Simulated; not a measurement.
# Pd4Al2Ca4, a composed functional: a self-consistent calculation at fixed positions

Program: an electronic-structure code (development build), plane waves with its own PAW datasets. The cell is disordered. It was generated, and needn't be a real material.

## Input

Lengths are in Å, energies in eV and positions fractional. Keys for the starting density, mixing and convergence are left out.

```yaml
crystal:
  lattice:
    - [5.656315, -0.081175, -0.460998]
    - [-1.403633, 6.558098, -0.309048]
    - [0.835934, 0.379087, 6.624776]
  atoms:
    - { symbol: Pd, position: [0.001813, 0.083883, 0.966972] }
    - { symbol: Pd, position: [0.484998, 0.907658, 0.673854] }
    - { symbol: Pd, position: [0.351213, 0.470041, 0.05194] }
    - { symbol: Pd, position: [0.861145, 0.454735, 0.998386] }
    - { symbol: Al, position: [0.120005, 0.123583, 0.576922] }
    - { symbol: Al, position: [0.869124, 0.75258, 0.737746] }
    - { symbol: Ca, position: [0.623951, 0.323668, 0.50096] }
    - { symbol: Ca, position: [0.487857, 0.064275, 0.095542] }
    - { symbol: Ca, position: [0.778131, 0.777964, 0.315807] }
    - { symbol: Ca, position: [0.182417, 0.551356, 0.472374] }
kpoints:
  mp_grid: { grid: [3, 3, 3], shift: [0.5, 0.5, 0.5] }
magnetization:
  spin_polarized: false
scf:
  occupations: { method: fermi_dirac, width: 0.0618 }
  lower_state_search: "off"
hamiltonian:
  pseudopotentials: { kind: paw }
  xc: { exchange: slater, correlation: lyp }
basis:
  ecutwfc: 420
```

## Result

- Free energy: -35170.1052 eV per cell, -3517.0105 eV per atom (its zero depends on the PAW datasets)
- Energy extrapolated to zero smearing: -35170.0617 eV per cell
- Valence electrons: 118
- k-points at the start of the run: 14
- Spin: not polarised

Electrons near each atom are the smooth valence density's integral over a sphere (radii in Å: Pd 1.40, Al 1.40, Ca 1.40). The spheres may overlap, only waves up to 11 Å⁻¹ are summed, and the values aren't ionic charges.

| Atom | Electrons |
|---|---|
| Pd 1 | 17.17 |
| Pd 2 | 17.14 |
| Pd 3 | 17.03 |
| Pd 4 | 17.11 |
| Al 5 | 1.93 |
| Al 6 | 2.00 |
| Ca 7 | 8.50 |
| Ca 8 | 8.46 |
| Ca 9 | 8.52 |
| Ca 10 | 8.55 |

Long-wave Fourier components of the smooth valence density, as its integral over the cell times exp(-iG·r), in electrons:

| h k l | d, Å | Re | Im |
|---|---|---|---|
| 0 0 1 | 6.682 | 25.1 | 1.97 |
| 0 1 0 | 6.551 | -5.00 | -6.15 |
| 1 0 0 | 5.534 | -5.49 | 3.43 |
| 1 -1 0 | 4.771 | -5.44 | 10.2 |
| 0 1 -1 | 4.694 | -4.77 | -33.3 |
| 0 1 1 | 4.661 | -9.04 | -3.12 |
| 1 0 1 | 4.350 | 18.6 | -3.86 |
| 1 0 -1 | 4.179 | 14.9 | 2.69 |
| 1 -1 1 | 3.959 | 9.34 | -8.69 |
| 1 1 0 | 3.835 | -6.27 | -2.79 |
| 1 -1 -1 | 3.811 | 17.4 | 16.2 |
| 1 1 1 | 3.361 | 23.9 | -10.3 |
| 0 0 2 | 3.341 | 36.6 | -12.7 |
| 1 1 -1 | 3.292 | -7.95 | -9.65 |

This state isn't known to be the ground state.
